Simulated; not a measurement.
# Sr4Au4Bi4, RPBE: a self-consistent calculation at fixed positions

Program: an electronic-structure code (development build), plane waves with its own PAW datasets. The cell is a known structure type with other elements put in, at an estimated volume, with no exact symmetry. It was generated, and needn't be a real material.

## Input

Lengths are in Å, energies in eV and positions fractional. Keys for the starting density, mixing and convergence are left out.

```yaml
crystal:
  lattice:
    - [7.33015329, 4.20577103, 0.0348397]
    - [-2.50921546, 4.31979461, 0.07798588]
    - [-0.03903774, 0.14041485, 9.19983722]
  atoms:
    - { symbol: Sr, position: [0.163558, 0.507239, 0.245875] }
    - { symbol: Sr, position: [0.673299, 0.998781, 0.249373] }
    - { symbol: Sr, position: [0.331762, 0.005091, 0.75096] }
    - { symbol: Sr, position: [0.828414, 0.501374, 0.750599] }
    - { symbol: Au, position: [0.998458, 0.00179, 0.000255] }
    - { symbol: Au, position: [0.503204, 0.491646, 0.002393] }
    - { symbol: Au, position: [0.999364, 0.997717, 0.497215] }
    - { symbol: Au, position: [0.499643, 0.491721, 0.499881] }
    - { symbol: Bi, position: [0.16624, 0.502012, 0.753105] }
    - { symbol: Bi, position: [0.662852, 0.98609, 0.753559] }
    - { symbol: Bi, position: [0.334956, 0.000673, 0.250766] }
    - { symbol: Bi, position: [0.833543, 0.500462, 0.249963] }
kpoints:
  mp_grid: { grid: [2, 4, 2], shift: [0.0, 0.0, 0.5] }
magnetization:
  spin_polarized: false
scf:
  occupations: { method: cold, width: 0.0322 }
  lower_state_search: "off"
hamiltonian:
  pseudopotentials: { kind: paw }
  xc: rpbe
basis:
  ecutwfc: 420
```

## Result

- Free energy: -116503.6462 eV per cell, -9708.6372 eV per atom (its zero depends on the PAW datasets)
- Energy extrapolated to zero smearing: -116503.6454 eV per cell
- Valence electrons: 176
- k-points at the start of the run: 8
- Spin: not polarised

Electrons near each atom are the smooth valence density's integral over a sphere (radii in Å: Sr 1.40, Au 1.40, Bi 1.40). The spheres may overlap, only waves up to 11 Å⁻¹ are summed, and the values aren't ionic charges.

| Atom | Electrons |
|---|---|
| Sr 1 | 8.21 |
| Sr 2 | 8.22 |
| Sr 3 | 8.22 |
| Sr 4 | 8.21 |
| Au 5 | 17.63 |
| Au 6 | 17.63 |
| Au 7 | 17.63 |
| Au 8 | 17.63 |
| Bi 9 | 12.99 |
| Bi 10 | 13.00 |
| Bi 11 | 12.98 |
| Bi 12 | 13.01 |

Long-wave Fourier components of the smooth valence density, as the integral over the cell of the density times exp(-iG·r), in electrons:

| h k l | d, Å | Re | Im |
|---|---|---|---|
| 0 0 1 | 9.196 | 0.88 | -0.63 |
| 1 0 0 | 8.451 | -0.05 | 0.83 |
| 1 0 1 | 6.248 | 0.47 | -0.37 |
| 1 0 -1 | 6.197 | -0.27 | 1.16 |
| 0 1 0 | 4.994 | 0.01 | -0.25 |
| 0 0 2 | 4.598 | -10.7 | 0.81 |
| 0 1 1 | 4.447 | -0.76 | -0.47 |
| 0 1 -1 | 4.333 | 0.46 | -0.26 |
| 1 -1 0 | 4.310 | 26.2 | -1.74 |
| 1 1 0 | 4.289 | 24.7 | 1.25 |
| 2 0 0 | 4.225 | 25.4 | -0.39 |
| 1 0 2 | 4.053 | -0.10 | 0.89 |
| 1 0 -2 | 4.025 | 0.21 | -0.35 |
| 1 -1 -1 | 3.937 | 13.8 | 0.15 |

This state isn't known to be the ground state.
